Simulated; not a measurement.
# Cu2F2Cl2, BLYP: a self-consistent calculation at fixed positions

Program: an electronic-structure code (development build), plane waves with its own PAW datasets. The cell is a known structure type with other elements put in, at an estimated volume. It was generated, and needn't be a real material.

## Input

Lengths are in Å, energies in eV and positions fractional. Keys for the starting density, mixing and convergence are left out.

```yaml
crystal:
  lattice:
    - [3.91974922, 0.0, 0.0]
    - [0.0, 3.44937915, 0.0]
    - [0.0, 0.0, 7.99628813]
  atoms:
    - { symbol: Cu, position: [0.0, 0.5, 0.097] }
    - { symbol: Cu, position: [0.5, 0.0, 0.903] }
    - { symbol: F, position: [0.0, 0.0, 0.917] }
    - { symbol: F, position: [0.5, 0.5, 0.083] }
    - { symbol: Cl, position: [0.0, 0.0, 0.305] }
    - { symbol: Cl, position: [0.5, 0.5, 0.695] }
kpoints:
  mp_grid: { grid: [5, 5, 3], shift: [0.0, 0.0, 0.5] }
magnetization:
  spin_polarized: false
scf:
  occupations: { method: fermi_dirac }
  lower_state_search: "off"
hamiltonian:
  pseudopotentials: { kind: paw }
  xc: blyp
basis:
  ecutwfc: 420
```

## Result

- Free energy: -17058.8630 eV per cell, -2843.1438 eV per atom (its zero depends on the PAW datasets)
- Energy extrapolated to zero smearing: -17058.7516 eV per cell
- Valence electrons: 66
- k-points at the start of the run: 18
- Spin: not polarised

Electrons near each atom are the smooth valence density's integral over a sphere (radii in Å: Cu 1.40, F 0.96, Cl 1.28). The spheres may overlap, only waves up to 11 Å⁻¹ are summed, and the values aren't ionic charges.

| Atom | Electrons |
|---|---|
| Cu 1 | 18.54 |
| Cu 2 | 18.54 |
| F 3 | 6.71 |
| F 4 | 6.71 |
| Cl 5 | 6.12 |
| Cl 6 | 6.12 |

Long-wave Fourier components of the smooth valence density, as its integral over the cell times exp(-iG·r), in electrons:

| h k l | d, Å | Re | Im |
|---|---|---|---|
| 0 0 1 | 7.996 | 36.9 | 0.00 |
| 0 0 2 | 3.998 | 9.69 | 0.00 |
| 1 0 1 | 3.520 | 0.00 | -19.7 |
| 1 0 -1 | 3.520 | 0.00 | 19.7 |
| 0 1 1 | 3.167 | 0.00 | 15.4 |
| 0 1 -1 | 3.167 | 0.00 | -15.4 |
| 1 0 2 | 2.799 | 0.00 | -13.5 |
| 1 0 -2 | 2.799 | 0.00 | 13.5 |
| 0 0 3 | 2.665 | -2.09 | 0.00 |
| 0 1 2 | 2.612 | 0.00 | 37.6 |
| 0 1 -2 | 2.612 | 0.00 | -37.6 |
| 1 1 0 | 2.590 | -11.5 | 0.00 |
| 1 -1 0 | 2.590 | -11.5 | 0.00 |
| 1 1 1 | 2.463 | -14.8 | 0.00 |

This state isn't known to be the ground state.
